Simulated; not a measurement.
# Nb2Y2Cd2Se6, r2SCAN +U: a self-consistent calculation at fixed positions

Program: an electronic-structure code (development build), plane waves with its own PAW datasets. The cell is a known structure type with other elements put in, at an estimated volume. It was generated, and needn't be a real material.

## Input

Lengths are in Å, energies in eV and positions fractional. Keys for the starting density, mixing and convergence are left out.

```yaml
crystal:
  lattice:
    - [3.974138, 0.0, 0.0]
    - [1.987069, -7.415997, 0.0]
    - [0.0, 0.0, -10.373582]
  atoms:
    - { symbol: Nb, position: [0.74239, 0.51522, 0.75] }
    - { symbol: Nb, position: [0.25761, 0.48478, 0.25] }
    - { symbol: "Y", position: [0.0, 0.0, 0.0] }
    - { symbol: "Y", position: [0.0, 0.0, 0.5] }
    - { symbol: Cd, position: [0.45766, 0.08468, 0.75] }
    - { symbol: Cd, position: [0.54234, 0.91532, 0.25] }
    - { symbol: Se, position: [0.37962, 0.24076, 0.95493] }
    - { symbol: Se, position: [0.62038, 0.75924, 0.45493] }
    - { symbol: Se, position: [0.62038, 0.75924, 0.04507] }
    - { symbol: Se, position: [0.37962, 0.24076, 0.54507] }
    - { symbol: Se, position: [0.05921, 0.88158, 0.75] }
    - { symbol: Se, position: [0.94079, 0.11842, 0.25] }
kpoints:
  mp_grid: { grid: [5, 3, 2], shift: [0.0, 0.0, 0.5] }
magnetization:
  spin_polarized: false
scf:
  occupations: { method: fermi_dirac }
  lower_state_search: "off"
hamiltonian:
  pseudopotentials: { kind: paw }
  xc: r2scan
  hubbard:
    projectors: all-electron-ortho-atomic
    sites: [{ species: Cd, l: d, u_eff: 2.74 }]
basis:
  ecutwfc: 500
```

## Result

- Free energy: -66252.2878 eV per cell, -5521.0240 eV per atom (its zero depends on the PAW datasets)
- Energy extrapolated to zero smearing: -66252.0639 eV per cell
- Valence electrons: 184
- k-points at the start of the run: 8
- Spin: not polarised

Electrons near each atom are the smooth valence density's integral over a sphere (radii in Å: Nb 1.40, Y 1.40, Cd 1.40, Se 1.40). The spheres may overlap, only waves up to 11 Å⁻¹ are summed, and the values aren't ionic charges.

| Atom | Electrons |
|---|---|
| Nb 1 | 10.84 |
| Nb 2 | 10.84 |
| Y 3 | 9.05 |
| Y 4 | 9.05 |
| Cd 5 | 19.15 |
| Cd 6 | 19.15 |
| Se 7 | 15.24 |
| Se 8 | 15.24 |
| Se 9 | 15.24 |
| Se 10 | 15.24 |
| Se 11 | 15.33 |
| Se 12 | 15.33 |

Eigenvalues of the Hubbard occupation matrices (for one spin):

- Cd 5 4d: 0.99 0.99 0.99 1.00 1.00
- Cd 6 4d: 0.99 0.99 0.99 1.00 1.00

Long-wave Fourier components of the smooth valence density, as its integral over the cell times exp(-iG·r), in electrons:

| h k l | d, Å | Re | Im |
|---|---|---|---|
| 0 1 0 | 7.416 | 53.4 | 0.00 |
| 0 1 1 | 6.033 | 12.6 | 0.00 |
| 0 1 -1 | 6.033 | -12.6 | 0.00 |
| 0 0 2 | 5.187 | -18.9 | 0.00 |
| 0 1 2 | 4.250 | -12.0 | 0.00 |
| 0 1 -2 | 4.250 | -12.0 | 0.00 |
| 1 0 0 | 3.839 | -30.3 | 0.00 |
| 1 1 0 | 3.839 | -30.3 | 0.00 |
| 0 2 0 | 3.708 | -3.07 | 0.00 |
| 1 0 1 | 3.600 | 10.2 | 0.00 |
| 1 0 -1 | 3.600 | -10.2 | 0.00 |
| 1 1 1 | 3.600 | -10.2 | 0.00 |
| 1 1 -1 | 3.600 | 10.2 | 0.00 |
| 0 2 1 | 3.492 | 6.40 | 0.00 |

This state isn't known to be the ground state.
